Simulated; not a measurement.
# Pt2F8, B3LYP: a self-consistent calculation at fixed positions

Program: an electronic-structure code (development build), plane waves with its own PAW datasets. The cell matches entry 4030430 of the Crystallography Open Database, at 1.039 times its volume per atom.

## Input

Lengths are in Å, energies in eV and positions fractional. Keys for the starting density, mixing and convergence are left out.

```yaml
crystal:
  lattice:
    - [0.0, 4.701094, 2.892358]
    - [0.0, -4.701094, 2.892358]
    - [4.856041, 0.0, -2.892358]
  atoms:
    - { symbol: Pt, position: [0.0, 0.0, 0.0] }
    - { symbol: Pt, position: [0.75, 0.25, 0.5] }
    - { symbol: F, position: [0.2787, 0.0055, 0.3182] }
    - { symbol: F, position: [0.6873, 0.9605, 0.6818] }
    - { symbol: F, position: [0.7105, 0.9373, 0.1818] }
    - { symbol: F, position: [0.7555, 0.5287, 0.8182] }
    - { symbol: F, position: [0.7701, 0.4919, 0.326] }
    - { symbol: F, position: [0.1659, 0.4441, 0.674] }
    - { symbol: F, position: [0.1941, 0.4159, 0.174] }
    - { symbol: F, position: [0.2419, 0.0201, 0.826] }
kpoints:
  mp_grid: { grid: [3, 3, 2], shift: [0, 0, 0] }
magnetization:
  spin_polarized: false
scf:
  occupations: { method: fermi_dirac }
hamiltonian:
  pseudopotentials: { kind: paw }
  xc: b3lyp
basis:
  ecutwfc: 420
```

## Result

The hybrid ran on the mesh above. Its free energy and density were then corrected to a 4×4×4 mesh, by adding the change that a BLYP run showed between the two meshes.

- Free energy: -31551.0024 eV per cell, -3155.1002 eV per atom (its zero depends on the PAW datasets)
- Valence electrons: 92
- k-points at the start of the run: 8
- Spin: not polarised

Electrons near each atom are the smooth valence density's integral over a sphere (radii in Å: Pt 1.40, F 0.96). The spheres may overlap, only waves up to 11 Å⁻¹ are summed, and the values aren't ionic charges.

| Atom | Electrons |
|---|---|
| Pt 1 | 17.38 |
| Pt 2 | 17.38 |
| F 3 | 6.71 |
| F 4 | 6.71 |
| F 5 | 6.71 |
| F 6 | 6.71 |
| F 7 | 6.74 |
| F 8 | 6.74 |
| F 9 | 6.74 |
| F 10 | 6.74 |

Long-wave Fourier components of the smooth valence density, as its integral over the cell times exp(-iG·r), in electrons:

| h k l | d, Å | Re | Im |
|---|---|---|---|
| 0 1 0 | 4.394 | 13.9 | -15.1 |
| 0 1 -1 | 4.394 | 15.1 | 13.9 |
| 1 0 0 | 4.394 | 15.1 | 13.9 |
| 1 0 -1 | 4.394 | 13.9 | -15.1 |
| 1 -1 1 | 3.378 | 26.3 | 0.00 |
| 1 -1 -1 | 3.378 | 26.3 | 0.00 |
| 0 1 1 | 2.706 | 9.38 | 9.47 |
| 0 1 -2 | 2.706 | 9.47 | -9.38 |
| 1 0 1 | 2.706 | 9.47 | -9.38 |
| 1 0 -2 | 2.706 | 9.38 | 9.47 |
| 1 -2 0 | 2.651 | 8.82 | -8.98 |
| 1 -2 1 | 2.651 | 8.98 | 8.82 |
| 2 -1 0 | 2.651 | 8.98 | -8.82 |
| 2 -1 -1 | 2.651 | 8.82 | 8.98 |

This state isn't known to be the ground state.
